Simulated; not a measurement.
# Cs2Br2F8, PBEsol: a self-consistent calculation at fixed positions

Program: an electronic-structure code (development build), plane waves with its own PAW datasets. The cell is a slab in vacuum. It was generated, and needn't be a real material.

## Input

Lengths are in Å, energies in eV and positions fractional. Keys for the starting density, mixing and convergence are left out.

```yaml
crystal:
  lattice:
    - [6.757485, 0.0, 0.0]
    - [0.05951, 5.35031, 0.0]
    - [0.0, 0.0, 21.85292099]
  atoms:
    - { symbol: Cs, position: [0.424812, 0.545381, 0.48338863] }
    - { symbol: Cs, position: [0.919851, 0.054278, 0.44939869] }
    - { symbol: Br, position: [0.922478, 0.536629, 0.6098717] }
    - { symbol: Br, position: [0.395116, 0.030482, 0.60511641] }
    - { symbol: F, position: [0.42232, 0.040804, 0.4125137] }
    - { symbol: F, position: [0.927426, 0.537455, 0.51847247] }
    - { symbol: F, position: [0.61917, 0.049199, 0.544468] }
    - { symbol: F, position: [0.222368, 0.066365, 0.54090392] }
    - { symbol: F, position: [0.759332, 0.540329, 0.38961306] }
    - { symbol: F, position: [0.123572, 0.546845, 0.38896402] }
    - { symbol: F, position: [0.204328, 0.543469, 0.60759007] }
    - { symbol: F, position: [0.633019, 0.528335, 0.61103598] }
kpoints:
  mp_grid: { grid: [3, 4, 1], shift: [0.5, 0.0, 0.0] }
magnetization:
  spin_polarized: false
scf:
  occupations: { method: fermi_dirac, width: 0.0228 }
  lower_state_search: "off"
hamiltonian:
  pseudopotentials: { kind: paw }
  xc: pbesol
efield:
  axis: 3
  dipole_correction: true
  amplitude: -0.208
basis:
  ecutwfc: 420
```

## Result

- Free energy: -23037.3910 eV per cell, -1919.7826 eV per atom (its zero depends on the PAW datasets)
- Energy extrapolated to zero smearing: -23037.3494 eV per cell
- Valence electrons: 88
- k-points at the start of the run: 7
- Spin: not polarised

Electrons near each atom are the smooth valence density's integral over a sphere (radii in Å: Cs 1.40, Br 1.40, F 0.96). The spheres may overlap, only waves up to 11 Å⁻¹ are summed, and the values aren't ionic charges.

| Atom | Electrons |
|---|---|
| Cs 1 | 6.69 |
| Cs 2 | 6.67 |
| Br 3 | 6.20 |
| Br 4 | 6.13 |
| F 5 | 6.47 |
| F 6 | 6.55 |
| F 7 | 6.57 |
| F 8 | 6.61 |
| F 9 | 6.42 |
| F 10 | 6.42 |
| F 11 | 6.63 |
| F 12 | 6.60 |

Long-wave Fourier components of the smooth valence density, as its integral over the cell times exp(-iG·r), in electrons:

| h k l | d, Å | Re | Im |
|---|---|---|---|
| 0 0 1 | 21.853 | -75.6 | 5.54 |
| 0 0 2 | 10.927 | 44.0 | -8.39 |
| 0 0 3 | 7.284 | -7.90 | 7.81 |
| 1 0 0 | 6.757 | -0.83 | -2.33 |
| 1 0 1 | 6.455 | 2.49 | -1.05 |
| 1 0 -1 | 6.455 | -0.76 | 5.11 |
| 1 0 2 | 5.747 | -3.29 | 3.43 |
| 1 0 -2 | 5.747 | 1.79 | -5.78 |
| 0 0 4 | 5.463 | -17.9 | -5.40 |
| 0 1 0 | 5.350 | -13.3 | 1.58 |
| 0 1 1 | 5.197 | 8.88 | -2.61 |
| 0 1 -1 | 5.197 | 8.85 | 1.56 |
| 1 0 3 | 4.954 | 2.45 | -3.90 |
| 1 0 -3 | 4.954 | -2.31 | 3.76 |

This state isn't known to be the ground state.
